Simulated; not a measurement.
# Cs2Cl4Li2, r2SCAN: a self-consistent calculation at fixed positions

Program: an electronic-structure code (development build), plane waves with its own PAW datasets. The cell is a known structure type with other elements put in, at an estimated volume. It was generated, and needn't be a real material.

## Input

Lengths are in Å, energies in eV and positions fractional. Keys for the starting density, mixing and convergence are left out.

```yaml
crystal:
  lattice:
    - [4.235377, 0.0, 0.0]
    - [2.117689, -9.296119, 0.0]
    - [0.0, 0.0, -5.505332]
  atoms:
    - { symbol: Cs, position: [0.583, 0.834, 0.75] }
    - { symbol: Cs, position: [0.417, 0.166, 0.25] }
    - { symbol: Cl, position: [0.2199, 0.5602, 0.75] }
    - { symbol: Cl, position: [0.7801, 0.4398, 0.25] }
    - { symbol: Li, position: [0.8001, 0.3998, 0.75] }
    - { symbol: Li, position: [0.1999, 0.6002, 0.25] }
    - { symbol: Cl, position: [0.9295, 0.141, 0.75] }
    - { symbol: Cl, position: [0.0705, 0.859, 0.25] }
kpoints:
  mp_grid: { grid: [4, 2, 3], shift: [0.0, 0.0, 0.5] }
magnetization:
  spin_polarized: false
scf:
  occupations: { method: cold, width: 0.0243 }
  lower_state_search: "off"
hamiltonian:
  pseudopotentials: { kind: paw }
  xc: r2scan
basis:
  ecutwfc: 500
```

## Result

- Free energy: -16133.2480 eV per cell, -2016.6560 eV per atom (its zero depends on the PAW datasets)
- Energy extrapolated to zero smearing: -16133.2480 eV per cell
- Valence electrons: 52
- k-points at the start of the run: 12
- Spin: not polarised

Electrons near each atom are the smooth valence density's integral over a sphere (radii in Å: Cs 1.40, Cl 1.28, Li 1.40). The spheres may overlap, only waves up to 11 Å⁻¹ are summed, and the values aren't ionic charges.

| Atom | Electrons |
|---|---|
| Cs 1 | 6.70 |
| Cs 2 | 6.70 |
| Cl 3 | 6.25 |
| Cl 4 | 6.25 |
| Li 5 | 2.53 |
| Li 6 | 2.53 |
| Cl 7 | 6.25 |
| Cl 8 | 6.25 |

Long-wave Fourier components of the smooth valence density, as the integral over the cell of the density times exp(-iG·r), in electrons:

| h k l | d, Å | Re | Im |
|---|---|---|---|
| 0 1 0 | 9.296 | -0.38 | 0.00 |
| 0 1 1 | 4.737 | -2.49 | 0.00 |
| 0 1 -1 | 4.737 | 2.49 | 0.00 |
| 0 2 0 | 4.648 | 1.63 | 0.00 |
| 1 0 0 | 4.130 | 3.86 | 0.00 |
| 1 1 0 | 4.130 | 3.86 | 0.00 |
| 0 2 1 | 3.551 | 3.95 | 0.00 |
| 0 2 -1 | 3.551 | -3.95 | 0.00 |
| 1 2 0 | 3.497 | -5.80 | 0.00 |
| 1 -1 0 | 3.497 | -5.80 | 0.00 |
| 1 0 1 | 3.304 | -2.71 | 0.00 |
| 1 0 -1 | 3.304 | 2.71 | 0.00 |
| 1 1 1 | 3.304 | 2.71 | 0.00 |
| 1 1 -1 | 3.304 | -2.71 | 0.00 |

This state isn't known to be the ground state.
